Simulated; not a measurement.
# NdRh3B2, r2SCAN: a self-consistent calculation at fixed positions

Program: an electronic-structure code (development build), plane waves with its own PAW datasets. The cell is strained, with displaced atoms. It was generated, and needn't be a real material.

## Input

Lengths are in Å, energies in eV and positions fractional. Keys for the starting density, mixing and convergence are left out.

```yaml
crystal:
  lattice:
    - [5.390125, -0.070205, 0.003157]
    - [-2.755862, 4.621993, 0.027759]
    - [0.001801, 0.019326, 3.093512]
  atoms:
    - { symbol: Nd, position: [0.944589, 0.00097, 0.996928], spin: 3.0 }
    - { symbol: Rh, position: [0.485553, 0.991351, 0.478083], spin: 1.0 }
    - { symbol: Rh, position: [0.526049, 0.539807, 0.53362], spin: 1.0 }
    - { symbol: Rh, position: [0.981993, 0.477341, 0.465625], spin: 1.0 }
    - { symbol: B, position: [0.331071, 0.718476, 0.040179] }
    - { symbol: B, position: [0.690224, 0.369369, 0.965747] }
kpoints:
  mp_grid: { grid: [4, 4, 6], shift: [0.0, 0.5, 0.5] }
magnetization:
  spin_polarized: true
scf:
  occupations: { method: fermi_dirac, width: 0.0586 }
hamiltonian:
  pseudopotentials: { kind: paw }
  xc: r2scan
basis:
  ecutwfc: 500
```

## Result

- Free energy: -26907.1154 eV per cell, -4484.5192 eV per atom (its zero depends on the PAW datasets)
- Energy extrapolated to zero smearing: -26907.1002 eV per cell
- Valence electrons: 71
- k-points at the start of the run: 48
- Spin: collinear
- Total spin moment of the cell: about 3.1 μB

Electrons near each atom are the smooth valence density's integral over a sphere (radii in Å: Nd 1.40, Rh 1.40, B 1.15). The spheres may overlap, only waves up to 11 Å⁻¹ are summed, and the values aren't ionic charges. The spin moments are the program's own, from other spheres that don't overlap.

| Atom | Electrons | Spin moment, μB |
|---|---|---|
| Nd 1 | 11.79 | 3.05 |
| Rh 2 | 17.02 | -0.01 |
| Rh 3 | 16.74 | -0.05 |
| Rh 4 | 16.93 | -0.03 |
| B 5 | 3.37 | 0.00 |
| B 6 | 3.18 | 0.00 |

Long-wave Fourier components of the smooth valence density, as its integral over the cell times exp(-iG·r), in electrons:

| h k l | d, Å | Re | Im |
|---|---|---|---|
| 1 -1 0 | 4.700 | -7.26 | 4.02 |
| 1 0 0 | 4.594 | -6.30 | 6.08 |
| 0 1 0 | 4.585 | -5.35 | 2.72 |
| 0 0 1 | 3.093 | -22.8 | -1.51 |
| 2 -1 0 | 2.694 | -3.42 | 5.13 |
| 1 -2 0 | 2.689 | -2.26 | -1.60 |
| 1 1 0 | 2.629 | -2.90 | -6.57 |
| 1 -1 -1 | 2.590 | 12.8 | -4.67 |
| 0 1 1 | 2.580 | 12.7 | -2.49 |
| 1 -1 1 | 2.578 | 13.1 | 6.32 |
| 1 0 1 | 2.575 | 12.5 | -2.34 |
| 1 0 -1 | 2.557 | 13.8 | 2.64 |
| 0 1 -1 | 2.549 | 13.1 | -0.05 |
| 2 -2 0 | 2.350 | 27.8 | 4.22 |

This state isn't known to be the ground state. An open f shell has many self-consistent states, and a run often ends in a higher one.
